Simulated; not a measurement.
# K2ClC2O6, a composed functional: a self-consistent calculation at fixed positions

Program: an electronic-structure code (development build), plane waves with its own PAW datasets. The cell is a known structure type with other elements put in, at an estimated volume, with no exact symmetry. It was generated, and needn't be a real material.

## Input

Lengths are in Å, energies in eV and positions fractional. Keys for the starting density, mixing and convergence are left out.

```yaml
crystal:
  lattice:
    - [2.77738826, 4.88977472, -0.0592692]
    - [-2.78718653, 4.89543136, -0.02664015]
    - [-0.03342364, -3.31750408, 6.27111685]
  atoms:
    - { symbol: K, position: [0.210651, 0.20623, 0.626316] }
    - { symbol: K, position: [0.793401, 0.789659, 0.370507] }
    - { symbol: Cl, position: [0.006478, 0.992883, 0.998875] }
    - { symbol: C, position: [0.58351, 0.590204, 0.76197] }
    - { symbol: C, position: [0.416296, 0.407681, 0.235494] }
    - { symbol: O, position: [0.723903, 0.317396, 0.766346] }
    - { symbol: O, position: [0.720768, 0.729146, 0.760278] }
    - { symbol: O, position: [0.306539, 0.725338, 0.763961] }
    - { symbol: O, position: [0.271604, 0.694072, 0.238097] }
    - { symbol: O, position: [0.693809, 0.272953, 0.238398] }
    - { symbol: O, position: [0.273669, 0.276661, 0.239615] }
kpoints:
  mp_grid: { grid: [4, 4, 3], shift: [0.0, 0.5, 0.5] }
magnetization:
  spin_polarized: false
scf:
  occupations: { method: fermi_dirac }
  lower_state_search: "off"
hamiltonian:
  pseudopotentials: { kind: paw }
  xc:
    exchange: { pbe: { weight: 1.0, kappa: 0.8, mu: 0.1699 } }
    correlation: pbesol
basis:
  ecutwfc: 420
```

## Result

- Free energy: -8011.3262 eV per cell, -728.3024 eV per atom (its zero depends on the PAW datasets)
- Energy extrapolated to zero smearing: -8011.2262 eV per cell
- Valence electrons: 69
- k-points at the start of the run: 24
- Spin: not polarised

Electrons near each atom are the smooth valence density's integral over a sphere (radii in Å: K 1.40, Cl 1.28, C 1.06, O 0.95). The spheres may overlap, only waves up to 11 Å⁻¹ are summed, and the values aren't ionic charges.

| Atom | Electrons |
|---|---|
| K 1 | 7.81 |
| K 2 | 7.81 |
| Cl 3 | 5.82 |
| C 4 | 5.34 |
| C 5 | 5.20 |
| O 6 | 5.78 |
| O 7 | 5.74 |
| O 8 | 5.76 |
| O 9 | 5.70 |
| O 10 | 5.77 |
| O 11 | 5.74 |

Long-wave Fourier components of the smooth valence density, as its integral over the cell times exp(-iG·r), in electrons:

| h k l | d, Å | Re | Im |
|---|---|---|---|
| 0 0 1 | 6.241 | -1.42 | -0.08 |
| 1 1 -1 | 4.754 | -3.36 | -0.04 |
| 0 1 0 | 4.689 | -3.43 | 0.40 |
| 1 0 0 | 4.658 | -3.45 | -0.28 |
| 1 0 -1 | 4.328 | 6.16 | 0.41 |
| 1 1 0 | 4.305 | 6.58 | -0.14 |
| 0 1 -1 | 4.298 | 6.51 | 0.30 |
| 1 1 -2 | 3.413 | -3.24 | -0.39 |
| 0 1 1 | 3.368 | -3.62 | 0.04 |
| 1 0 1 | 3.331 | -3.20 | -0.40 |
| 0 0 2 | 3.121 | -28.1 | 0.35 |
| 1 0 -2 | 2.988 | 23.8 | -0.38 |
| 0 1 -2 | 2.960 | 23.4 | 0.00 |
| 1 1 1 | 2.949 | 23.9 | 0.09 |

This state isn't known to be the ground state.
